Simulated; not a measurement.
# Si4Hf4Rh4, PBE: a self-consistent calculation at fixed positions

Program: an electronic-structure code (development build), plane waves with its own PAW datasets. The cell is a slab in vacuum. It was generated, and needn't be a real material.

## Input

Lengths are in Å, energies in eV and positions fractional. Keys for the starting density, mixing and convergence are left out.

```yaml
crystal:
  lattice:
    - [6.547682, 0.0, 0.0]
    - [-0.003714, -7.545524, 0.0]
    - [0.0, 0.0, 14.800286]
  atoms:
    - { symbol: Si, position: [0.771992, 0.609065, 0.064254] }
    - { symbol: Si, position: [0.756147, 0.126862, 0.181041] }
    - { symbol: Si, position: [0.248748, 0.879546, 0.050025] }
    - { symbol: Si, position: [0.233623, 0.382591, 0.203138] }
    - { symbol: Hf, position: [0.0398, 0.197466, 0.056005] }
    - { symbol: Hf, position: [0.462766, 0.674345, 0.203266] }
    - { symbol: Hf, position: [0.546035, 0.352422, 0.058006] }
    - { symbol: Hf, position: [0.969497, 0.835737, 0.198334] }
    - { symbol: Rh, position: [0.120778, 0.578827, 0.066734] }
    - { symbol: Rh, position: [0.350597, 0.043844, 0.191058] }
    - { symbol: Rh, position: [0.630546, 0.93714, 0.068873] }
    - { symbol: Rh, position: [0.866504, 0.455587, 0.205405] }
kpoints:
  mp_grid: { grid: [3, 3, 1], shift: [0.0, 0.5, 0.0] }
magnetization:
  spin_polarized: false
scf:
  occupations: { method: fermi_dirac }
  lower_state_search: "off"
hamiltonian:
  pseudopotentials: { kind: paw }
  xc: pbe
basis:
  ecutwfc: 420
```

## Result

- Free energy: -91036.1129 eV per cell, -7586.3427 eV per atom (its zero depends on the PAW datasets)
- Energy extrapolated to zero smearing: -91035.8514 eV per cell
- Valence electrons: 188
- k-points at the start of the run: 5
- Spin: not polarised

Electrons near each atom are the smooth valence density's integral over a sphere (radii in Å: Si 1.40, Hf 1.40, Rh 1.40). The spheres may overlap, only waves up to 11 Å⁻¹ are summed, and the values aren't ionic charges.

| Atom | Electrons |
|---|---|
| Si 1 | 3.67 |
| Si 2 | 3.53 |
| Si 3 | 3.36 |
| Si 4 | 3.32 |
| Hf 5 | 23.78 |
| Hf 6 | 23.76 |
| Hf 7 | 23.85 |
| Hf 8 | 23.81 |
| Rh 9 | 16.35 |
| Rh 10 | 16.15 |
| Rh 11 | 16.24 |
| Rh 12 | 16.21 |

Long-wave Fourier components of the smooth valence density, as its integral over the cell times exp(-iG·r), in electrons:

| h k l | d, Å | Re | Im |
|---|---|---|---|
| 0 0 1 | 14.800 | 114 | -121 |
| 0 1 0 | 7.545 | -4.91 | 4.75 |
| 0 0 2 | 7.400 | -7.04 | -111 |
| 0 1 1 | 6.722 | 16.1 | -12.3 |
| 0 1 -1 | 6.722 | -22.8 | -15.8 |
| 1 0 0 | 6.548 | 3.23 | -0.40 |
| 1 0 1 | 5.988 | 1.19 | -1.72 |
| 1 0 -1 | 5.988 | 2.44 | 2.05 |
| 0 1 2 | 5.283 | -1.42 | -40.6 |
| 0 1 -2 | 5.283 | -4.32 | -41.3 |
| 1 -1 0 | 4.947 | 2.95 | -1.33 |
| 1 1 0 | 4.944 | 6.03 | -7.11 |
| 0 0 3 | 4.933 | -31.8 | -26.3 |
| 1 0 2 | 4.904 | -0.33 | 0.23 |

This state isn't known to be the ground state.
